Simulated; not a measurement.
# SiTmRh3Pd3LuB, a composed functional: a self-consistent calculation at fixed positions

Program: an electronic-structure code (development build), plane waves with its own PAW datasets. The cell is a stack of two films. It was generated, and needn't be a real material.

## Input

Lengths are in Å, energies in eV and positions fractional. Keys for the starting density, mixing and convergence are left out.

```yaml
crystal:
  lattice:
    - [4.199209, -0.014171, 0.018756]
    - [0.014171, -4.207518, 0.005276]
    - [0.040335, -0.011345, 8.985684]
  atoms:
    - { symbol: Si, position: [0.953236, 0.957713, 0.123977] }
    - { symbol: Tm, position: [0.467868, 0.454546, 0.381521] }
    - { symbol: Rh, position: [0.961298, 0.452274, 0.122898] }
    - { symbol: Rh, position: [0.448218, 0.967438, 0.120789] }
    - { symbol: Rh, position: [0.979623, 0.961546, 0.375871] }
    - { symbol: Pd, position: [0.533401, 0.556725, 0.659291] }
    - { symbol: Pd, position: [0.541389, 0.054737, 0.874835] }
    - { symbol: Pd, position: [0.023459, 0.566567, 0.874767] }
    - { symbol: Lu, position: [0.037812, 0.06234, 0.658974] }
    - { symbol: B, position: [0.530664, 0.543974, 0.871506] }
kpoints:
  mp_grid: { grid: [4, 4, 2], shift: [0.0, 0.5, 0.5] }
magnetization:
  spin_polarized: false
scf:
  occupations: { method: fermi_dirac }
  lower_state_search: "off"
hamiltonian:
  pseudopotentials: { kind: paw }
  xc: { exchange: { pbe: 0.66, slater: 0.34 }, correlation: pbesol }
basis:
  ecutwfc: 420
```

## Result

- Free energy: -68050.5758 eV per cell, -6805.0576 eV per atom (its zero depends on the PAW datasets)
- Energy extrapolated to zero smearing: -68050.3105 eV per cell
- Valence electrons: 160
- k-points at the start of the run: 16
- Spin: not polarised

Electrons near each atom are the smooth valence density's integral over a sphere (radii in Å: Si 1.40, Tm 1.40, Rh 1.40, Pd 1.40, Lu 1.40, B 1.15). The spheres may overlap, only waves up to 11 Å⁻¹ are summed, and the values aren't ionic charges.

| Atom | Electrons |
|---|---|
| Si 1 | 5.52 |
| Tm 2 | 20.98 |
| Rh 3 | 16.86 |
| Rh 4 | 16.89 |
| Rh 5 | 16.39 |
| Pd 6 | 17.67 |
| Pd 7 | 17.82 |
| Pd 8 | 17.80 |
| Lu 9 | 23.03 |
| B 10 | 3.31 |

Long-wave Fourier components of the smooth valence density, as its integral over the cell times exp(-iG·r), in electrons:

| h k l | d, Å | Re | Im |
|---|---|---|---|
| 0 0 1 | 8.985 | 2.14 | 9.60 |
| 0 0 2 | 4.493 | -12.1 | 2.18 |
| 0 1 0 | 4.207 | 1.31 | -3.94 |
| 1 0 0 | 4.199 | 1.46 | -2.30 |
| 1 0 1 | 3.817 | -0.27 | 8.29 |
| 0 1 1 | 3.814 | 1.04 | 8.36 |
| 0 1 -1 | 3.807 | 2.15 | -1.45 |
| 1 0 -1 | 3.791 | 2.59 | -1.69 |
| 1 0 2 | 3.082 | -5.31 | -11.7 |
| 0 1 2 | 3.075 | -5.10 | -10.8 |
| 0 1 -2 | 3.067 | -0.48 | 12.2 |
| 1 0 -2 | 3.054 | -1.74 | 12.2 |
| 0 0 3 | 2.995 | 13.0 | -15.7 |
| 1 1 0 | 2.982 | 11.8 | -3.25 |

This state isn't known to be the ground state.
